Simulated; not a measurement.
# S4GeHgCu2, PBEsol +U: a self-consistent calculation at fixed positions

Program: an electronic-structure code (development build), plane waves with its own PAW datasets. The cell is strained, with displaced atoms. It was generated, and needn't be a real material.

## Input

Lengths are in Å, energies in eV and positions fractional. Keys for the starting density, mixing and convergence are left out.

```yaml
crystal:
  lattice:
    - [-0.025901, 5.665317, -0.025634]
    - [5.682517, -0.025901, 0.020782]
    - [2.808345, 2.844332, -5.412088]
  atoms:
    - { symbol: S, position: [0.433113, 0.428885, 0.712944] }
    - { symbol: S, position: [0.623653, 0.128984, 0.276871] }
    - { symbol: S, position: [0.833948, 0.857554, 0.72064] }
    - { symbol: S, position: [0.187516, 0.576334, 0.247298] }
    - { symbol: Ge, position: [0.529207, 0.482247, 0.972787] }
    - { symbol: Hg, position: [0.060062, 0.023498, 0.973959] }
    - { symbol: Cu, position: [0.748824, 0.292948, 0.506057], spin: 1, spin_axis: [-0.14149, -0.81834, 0.55705] }
    - { symbol: Cu, position: [0.221629, 0.777907, 0.482766], spin: 1, spin_axis: [0.29509, -0.76896, 0.56712] }
kpoints:
  mp_grid: { grid: [4, 4, 4], shift: [0.0, 0.0, 0.0] }
magnetization:
  noncollinear: true
  spin_orbit: false
scf:
  occupations: { method: fermi_dirac }
hamiltonian:
  pseudopotentials: { kind: paw }
  xc: pbesol
  hubbard:
    projectors: all-electron-ortho-atomic
    sites: [{ species: Cu, l: d, u_eff: 2.99 }]
basis:
  ecutwfc: 420
```

## Result

- Free energy: -34639.5371 eV per cell, -4329.9421 eV per atom (its zero depends on the PAW datasets)
- Energy extrapolated to zero smearing: -34639.5333 eV per cell
- Valence electrons: 96
- k-points at the start of the run: 64
- Spin: spinor wavefunctions, with every site's spin moment under 0.01 μB

Electrons near each atom are the smooth valence density's integral over a sphere (radii in Å: S 1.32, Ge 1.40, Hg 1.40, Cu 1.40). The spheres may overlap, only waves up to 11 Å⁻¹ are summed, and the values aren't ionic charges.

| Atom | Electrons |
|---|---|
| S 1 | 5.51 |
| S 2 | 5.20 |
| S 3 | 5.35 |
| S 4 | 5.31 |
| Ge 5 | 13.22 |
| Hg 6 | 18.47 |
| Cu 7 | 18.69 |
| Cu 8 | 18.49 |

Eigenvalues of the Hubbard occupation matrices (spin and orbital together):

- Cu 7 3d: 0.97 0.97 0.98 0.98 0.98 0.98 0.99 0.99 0.99 0.99
- Cu 8 3d: 0.98 0.98 0.98 0.98 0.98 0.98 0.99 0.99 0.99 0.99

Long-wave Fourier components of the smooth valence density, as its integral over the cell times exp(-iG·r), in electrons:

| h k l | d, Å | Re | Im |
|---|---|---|---|
| 0 0 1 | 5.409 | -8.46 | 3.42 |
| 0 1 0 | 5.046 | 0.99 | -2.97 |
| 1 0 1 | 5.037 | -2.95 | -5.24 |
| 0 1 1 | 5.016 | 6.39 | -3.61 |
| 1 0 0 | 5.000 | 3.41 | -2.61 |
| 1 -1 0 | 4.030 | -4.81 | -13.9 |
| 1 1 1 | 3.994 | -5.73 | -2.48 |
| 1 -1 1 | 3.250 | 52.0 | 19.1 |
| 1 1 2 | 3.215 | 51.3 | -12.2 |
| 1 -1 -1 | 3.214 | 47.6 | -11.8 |
| 1 1 0 | 3.211 | 51.8 | -0.51 |
| 0 1 -1 | 3.055 | 3.22 | -2.76 |
| 1 0 2 | 3.055 | 11.2 | -1.62 |
| 0 1 2 | 3.035 | 0.34 | -0.27 |

This state isn't known to be the ground state.
